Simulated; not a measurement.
# Ge2Zr2S2, a composed functional: a self-consistent calculation at fixed positions

Program: an electronic-structure code (development build), plane waves with its own PAW datasets. The cell is strained, with displaced atoms. It was generated, and needn't be a real material.

## Input

Lengths are in Å, energies in eV and positions fractional. Keys for the starting density, mixing and convergence are left out.

```yaml
crystal:
  lattice:
    - [3.463932, -0.002154, -0.0408]
    - [-0.002154, 3.479396, 0.029426]
    - [-0.090415, 0.065209, 8.009051]
  atoms:
    - { symbol: Ge, position: [0.009514, 0.992879, 0.012834] }
    - { symbol: Ge, position: [0.519742, 0.522608, 0.006077] }
    - { symbol: Zr, position: [0.002009, 0.504888, 0.288351] }
    - { symbol: Zr, position: [0.484722, 0.020477, 0.722961] }
    - { symbol: S, position: [0.003887, 0.47857, 0.614992] }
    - { symbol: S, position: [0.496605, 0.989474, 0.381739] }
kpoints:
  mp_grid: { grid: [5, 5, 3], shift: [0.5, 0.0, 0.5] }
magnetization:
  spin_polarized: false
scf:
  occupations: { method: fermi_dirac }
  lower_state_search: "off"
hamiltonian:
  pseudopotentials: { kind: paw }
  xc: { exchange: { slater: 0.33, rpbe: 0.67 }, correlation: pbe }
basis:
  ecutwfc: 420
```

## Result

- Free energy: -18581.9341 eV per cell, -3096.9890 eV per atom (its zero depends on the PAW datasets)
- Energy extrapolated to zero smearing: -18581.9211 eV per cell
- Valence electrons: 64
- k-points at the start of the run: 38
- Spin: not polarised

Electrons near each atom are the smooth valence density's integral over a sphere (radii in Å: Ge 1.40, Zr 1.40, S 1.32). The spheres may overlap, only waves up to 11 Å⁻¹ are summed, and the values aren't ionic charges.

| Atom | Electrons |
|---|---|
| Ge 1 | 13.46 |
| Ge 2 | 13.46 |
| Zr 3 | 10.25 |
| Zr 4 | 10.16 |
| S 5 | 5.60 |
| S 6 | 5.61 |

Long-wave Fourier components of the smooth valence density, as its integral over the cell times exp(-iG·r), in electrons:

| h k l | d, Å | Re | Im |
|---|---|---|---|
| 0 0 1 | 8.007 | 14.0 | -1.49 |
| 0 0 2 | 4.003 | 8.56 | -1.60 |
| 0 1 0 | 3.479 | 0.05 | 1.04 |
| 1 0 0 | 3.463 | 0.11 | -0.24 |
| 0 1 1 | 3.210 | 2.05 | 10.2 |
| 1 0 -1 | 3.206 | -0.99 | 9.85 |
| 0 1 -1 | 3.172 | -0.96 | -5.90 |
| 1 0 1 | 3.152 | 0.09 | -7.96 |
| 0 0 3 | 2.669 | 25.8 | -3.71 |
| 1 0 -2 | 2.650 | 0.43 | 1.99 |
| 0 1 2 | 2.648 | -0.90 | 1.49 |
| 0 1 -2 | 2.605 | 0.24 | 2.79 |
| 1 0 2 | 2.590 | 0.16 | 0.27 |
| 1 -1 0 | 2.456 | 4.73 | -1.47 |

This state isn't known to be the ground state.
